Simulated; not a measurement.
# Y2Mn2O6, BLYP: a self-consistent calculation at fixed positions

Program: an electronic-structure code (development build), plane waves with its own PAW datasets. The cell is a slab in vacuum. It was generated, and needn't be a real material.

## Input

Lengths are in Å, energies in eV and positions fractional. Keys for the starting density, mixing and convergence are left out.

```yaml
crystal:
  lattice:
    - [11.553596, 0.0, 0.0]
    - [0.002762, 6.346499, 0.0]
    - [0.0, 0.0, 17.12481269]
  atoms:
    - { symbol: "Y", position: [0.993119, 0.253871, 0.49723621] }
    - { symbol: "Y", position: [0.496169, 0.245413, 0.50341067] }
    - { symbol: Mn, position: [0.2519, 0.91418, 0.49635579] }
    - { symbol: Mn, position: [0.747185, 0.565678, 0.50364421] }
    - { symbol: O, position: [0.249863, 0.240721, 0.49907447] }
    - { symbol: O, position: [0.749405, 0.238167, 0.50194287] }
    - { symbol: O, position: [0.091053, 0.911695, 0.50177588] }
    - { symbol: O, position: [0.587443, 0.585625, 0.49838601] }
    - { symbol: O, position: [0.41156, 0.904595, 0.50017948] }
    - { symbol: O, position: [0.912937, 0.577477, 0.50099463] }
kpoints:
  mp_grid: { grid: [2, 3, 1], shift: [0.0, 0.5, 0.0] }
magnetization:
  spin_polarized: false
scf:
  occupations: { method: fermi_dirac }
  lower_state_search: "off"
hamiltonian:
  pseudopotentials: { kind: paw }
  xc: blyp
efield:
  axis: 3
  dipole_correction: true
  amplitude: -0.077
basis:
  ecutwfc: 420
```

## Result

- Free energy: -18946.4456 eV per cell, -1894.6446 eV per atom (its zero depends on the PAW datasets)
- Energy extrapolated to zero smearing: -18946.1094 eV per cell
- Valence electrons: 88
- k-points at the start of the run: 4
- Spin: not polarised

Electrons near each atom are the smooth valence density's integral over a sphere (radii in Å: Y 1.40, Mn 1.40, O 0.95). The spheres may overlap, only waves up to 11 Å⁻¹ are summed, and the values aren't ionic charges.

| Atom | Electrons |
|---|---|
| Y 1 | 8.57 |
| Y 2 | 8.53 |
| Mn 3 | 14.70 |
| Mn 4 | 14.59 |
| O 5 | 5.41 |
| O 6 | 5.41 |
| O 7 | 5.52 |
| O 8 | 5.53 |
| O 9 | 5.54 |
| O 10 | 5.54 |

Long-wave Fourier components of the smooth valence density, as its integral over the cell times exp(-iG·r), in electrons:

| h k l | d, Å | Re | Im |
|---|---|---|---|
| 0 0 1 | 17.125 | -86.6 | 0.16 |
| 1 0 0 | 11.554 | -0.49 | 0.04 |
| 1 0 1 | 9.578 | -0.22 | -0.24 |
| 1 0 -1 | 9.578 | 1.18 | 0.17 |
| 0 0 2 | 8.562 | 82.7 | -0.30 |
| 1 0 2 | 6.879 | 0.89 | 0.41 |
| 1 0 -2 | 6.879 | -1.79 | -0.36 |
| 0 1 0 | 6.346 | -0.37 | -4.01 |
| 0 1 1 | 5.951 | 0.45 | 3.43 |
| 0 1 -1 | 5.951 | 0.28 | 4.33 |
| 2 0 0 | 5.777 | -11.7 | 0.80 |
| 0 0 3 | 5.708 | -77.1 | 0.40 |
| 1 1 0 | 5.564 | 1.61 | -34.2 |
| 1 -1 0 | 5.561 | -2.45 | -33.1 |

This state isn't known to be the ground state.
